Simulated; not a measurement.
# SrSe, PBE: a self-consistent calculation at fixed positions

Program: an electronic-structure code (development build), plane waves with its own PAW datasets. The system is an isolated atom, molecule or cluster in a periodic box.

## Input

Lengths are in Å, energies in eV and positions fractional. Keys for the starting density, mixing and convergence are left out.

```yaml
crystal:
  lattice:
    - [9.305642, 0.0, 0.0]
    - [0.0, 7.809066, 0.0]
    - [0.0, 0.0, 7.168762]
  atoms:
    - { symbol: Sr, position: [0.126049, 0.083773, 0.865877] }
    - { symbol: Se, position: [0.003694, 0.395443, 0.036393] }
kpoints:
  mp_grid: { grid: [1, 1, 1], shift: [0.0, 0.0, 0.0] }
magnetization:
  spin_polarized: false
scf:
  occupations: { method: fermi_dirac }
  lower_state_search: "off"
hamiltonian:
  pseudopotentials: { kind: paw }
  xc: pbe
basis:
  ecutwfc: 420
```

## Result

- Free energy: -9012.4822 eV per cell, -4506.2411 eV per atom (its zero depends on the PAW datasets)
- Energy extrapolated to zero smearing: -9012.4323 eV per cell
- Valence electrons: 26
- k-points at the start of the run: 1
- Spin: not polarised

Electrons near each atom are the smooth valence density's integral over a sphere (radii in Å: Sr 1.40, Se 1.40). The spheres may overlap, only waves up to 11 Å⁻¹ are summed, and the values aren't ionic charges.

| Atom | Electrons |
|---|---|
| Sr 1 | 7.95 |
| Se 2 | 14.80 |

Long-wave Fourier components of the smooth valence density, as its integral over the cell times exp(-iG·r), in electrons:

| h k l | d, Å | Re | Im |
|---|---|---|---|
| 1 0 0 | 9.306 | 21.8 | -6.41 |
| 0 1 0 | 7.809 | -5.38 | -13.7 |
| 0 0 1 | 7.169 | 20.2 | 2.45 |
| 1 1 0 | 5.982 | -9.98 | -16.0 |
| 1 -1 0 | 5.982 | -4.22 | 7.58 |
| 1 0 1 | 5.679 | 21.4 | -3.26 |
| 1 0 -1 | 5.679 | 13.8 | -4.45 |
| 0 1 1 | 5.281 | -6.24 | -4.00 |
| 0 1 -1 | 5.281 | -7.53 | -18.0 |
| 2 0 0 | 4.653 | 13.5 | -7.48 |
| 1 1 1 | 4.593 | -6.52 | -8.46 |
| 1 1 -1 | 4.593 | -12.5 | -15.8 |
| 1 -1 1 | 4.593 | -2.67 | 14.4 |
| 1 -1 -1 | 4.593 | -9.18 | 0.40 |

This state isn't known to be the ground state.
